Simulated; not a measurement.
# Cu2Ca3Cd2Ga4, PBE with spin-orbit coupling: a self-consistent calculation at fixed positions

Program: an electronic-structure code (development build), plane waves with its own PAW datasets. The cell is a known structure type with other elements put in, then strained and with its atoms displaced. It was generated, and needn't be a real material.

## Input

Lengths are in Å, energies in eV and positions fractional. Keys for the starting density, mixing and convergence are left out.

```yaml
crystal:
  lattice:
    - [4.046052, -0.078531, 0.181997]
    - [-2.091036, 3.764066, -0.068964]
    - [0.658871, 0.092111, 15.444004]
  atoms:
    - { symbol: Cu, position: [0.302279, 0.662344, 0.137557] }
    - { symbol: Cu, position: [0.624697, 0.334791, 0.860565] }
    - { symbol: Ca, position: [0.001149, 0.985528, 0.002648] }
    - { symbol: Cd, position: [0.324089, 0.685438, 0.564065] }
    - { symbol: Cd, position: [0.633665, 0.330435, 0.436798] }
    - { symbol: Ga, position: [0.304801, 0.643096, 0.875246] }
    - { symbol: Ga, position: [0.646216, 0.315765, 0.136413] }
    - { symbol: Ca, position: [0.0027, 0.99077, 0.273472] }
    - { symbol: Ca, position: [0.003927, 0.998096, 0.722656] }
    - { symbol: Ga, position: [0.347182, 0.669833, 0.387616] }
    - { symbol: Ga, position: [0.651139, 0.324663, 0.610793] }
kpoints:
  mp_grid: { grid: [5, 5, 2], shift: [0.5, 0.5, 0.5] }
magnetization:
  noncollinear: true
  spin_orbit: true
scf:
  occupations: { method: fermi_dirac }
hamiltonian:
  pseudopotentials: { kind: paw_fr }
  xc: pbe
basis:
  ecutwfc: 420
```

## Result

- Free energy: -50349.5405 eV per cell, -4577.2310 eV per atom (its zero depends on the PAW datasets)
- Energy extrapolated to zero smearing: -50349.4394 eV per cell
- Valence electrons: 160
- k-points at the start of the run: 25
- Spin: spinor wavefunctions, with every site's spin moment under 0.01 μB

Electrons near each atom are the smooth valence density's integral over a sphere (radii in Å: Cu 1.40, Ca 1.40, Cd 1.40, Ga 1.40). The spheres may overlap, only waves up to 11 Å⁻¹ are summed, and the values aren't ionic charges.

| Atom | Electrons |
|---|---|
| Cu 1 | 18.60 |
| Cu 2 | 18.59 |
| Ca 3 | 8.46 |
| Cd 4 | 19.03 |
| Cd 5 | 19.00 |
| Ga 6 | 12.15 |
| Ga 7 | 12.15 |
| Ca 8 | 8.49 |
| Ca 9 | 8.48 |
| Ga 10 | 12.25 |
| Ga 11 | 12.29 |

Long-wave Fourier components of the smooth valence density, as its integral over the cell times exp(-iG·r), in electrons:

| h k l | d, Å | Re | Im |
|---|---|---|---|
| 0 0 1 | 15.398 | -7.48 | -0.70 |
| 0 0 2 | 7.699 | 14.3 | -0.76 |
| 0 0 3 | 5.133 | -33.1 | 1.57 |
| 0 0 4 | 3.849 | -53.1 | 1.96 |
| 0 1 0 | 3.723 | -29.8 | 0.08 |
| 0 1 1 | 3.630 | 15.6 | -0.95 |
| 0 1 -1 | 3.606 | -3.25 | 0.35 |
| 1 -1 0 | 3.604 | -28.2 | -7.33 |
| 1 -1 1 | 3.567 | 18.3 | 2.84 |
| 1 0 0 | 3.490 | -34.1 | -7.76 |
| 1 0 1 | 3.466 | 3.49 | -3.40 |
| 1 -1 -1 | 3.455 | -1.04 | -2.12 |
| 0 1 2 | 3.370 | -1.42 | -1.69 |
| 1 -1 2 | 3.358 | -3.45 | 8.56 |

This state isn't known to be the ground state.
